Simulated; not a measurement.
# Pb2Cs2Br6O, PBEsol: a self-consistent calculation at fixed positions

Program: an electronic-structure code (development build), plane waves with its own PAW datasets. The cell is a crystal's, with a point defect. It was generated, and needn't be a real material.

## Input

Lengths are in Å, energies in eV and positions fractional. Keys for the starting density, mixing and convergence are left out.

```yaml
crystal:
  lattice:
    - [11.510331, 0.062961, 0.028477]
    - [0.031481, 5.60065, -0.058897]
    - [0.014238, -0.058897, 5.523963]
  atoms:
    - { symbol: Pb, position: [0.249769, 0.505124, 0.514835] }
    - { symbol: Pb, position: [0.761684, 0.526544, 0.518077] }
    - { symbol: Cs, position: [0.005785, 0.003155, 0.981141] }
    - { symbol: Cs, position: [0.494351, 0.019638, 0.020875] }
    - { symbol: Br, position: [0.010716, 0.514988, 0.537219] }
    - { symbol: Br, position: [0.489296, 0.527595, 0.538424] }
    - { symbol: Br, position: [0.240343, 0.996357, 0.492813] }
    - { symbol: Br, position: [0.743197, 0.958339, 0.491028] }
    - { symbol: Br, position: [0.240567, 0.549958, 0.022444] }
    - { symbol: Br, position: [0.738072, 0.504186, 0.017052] }
    - { symbol: O, position: [0.129911, 0.772159, 0.554852] }
kpoints:
  mp_grid: { grid: [2, 3, 3], shift: [0.0, 0.0, 0.0] }
magnetization:
  spin_polarized: false
scf:
  occupations: { method: fermi_dirac, width: 0.0149 }
  lower_state_search: "off"
hamiltonian:
  pseudopotentials: { kind: paw }
  xc: pbesol
basis:
  ecutwfc: 420
```

## Result

- Free energy: -51667.0817 eV per cell, -4697.0074 eV per atom (its zero depends on the PAW datasets)
- Energy extrapolated to zero smearing: -51667.0817 eV per cell
- Valence electrons: 94
- k-points at the start of the run: 10
- Spin: not polarised

Electrons near each atom are the smooth valence density's integral over a sphere (radii in Å: Pb 1.40, Cs 1.40, Br 1.40, O 0.95). The spheres may overlap, only waves up to 11 Å⁻¹ are summed, and the values aren't ionic charges.

| Atom | Electrons |
|---|---|
| Pb 1 | 12.26 |
| Pb 2 | 12.09 |
| Cs 3 | 6.67 |
| Cs 4 | 6.67 |
| Br 5 | 6.27 |
| Br 6 | 6.10 |
| Br 7 | 6.44 |
| Br 8 | 6.20 |
| Br 9 | 6.14 |
| Br 10 | 6.12 |
| O 11 | 5.76 |

Long-wave Fourier components of the smooth valence density, as its integral over the cell times exp(-iG·r), in electrons:

| h k l | d, Å | Re | Im |
|---|---|---|---|
| 1 0 0 | 11.510 | 5.00 | -5.77 |
| 2 0 0 | 5.755 | -21.3 | -6.52 |
| 0 1 0 | 5.599 | -20.1 | 11.6 |
| 0 0 1 | 5.523 | -25.7 | 4.78 |
| 1 1 0 | 5.058 | 2.76 | 3.56 |
| 1 -1 0 | 5.013 | -2.76 | -4.40 |
| 1 0 1 | 4.990 | -3.18 | 6.64 |
| 1 0 -1 | 4.969 | -5.50 | 1.20 |
| 2 1 0 | 4.036 | 24.6 | -6.10 |
| 2 0 1 | 3.995 | 21.3 | 4.45 |
| 2 -1 0 | 3.991 | 14.4 | 2.39 |
| 0 1 -1 | 3.974 | 20.6 | -4.86 |
| 2 0 -1 | 3.974 | 18.4 | 1.64 |
| 0 1 1 | 3.891 | 16.5 | -10.9 |

This state isn't known to be the ground state.
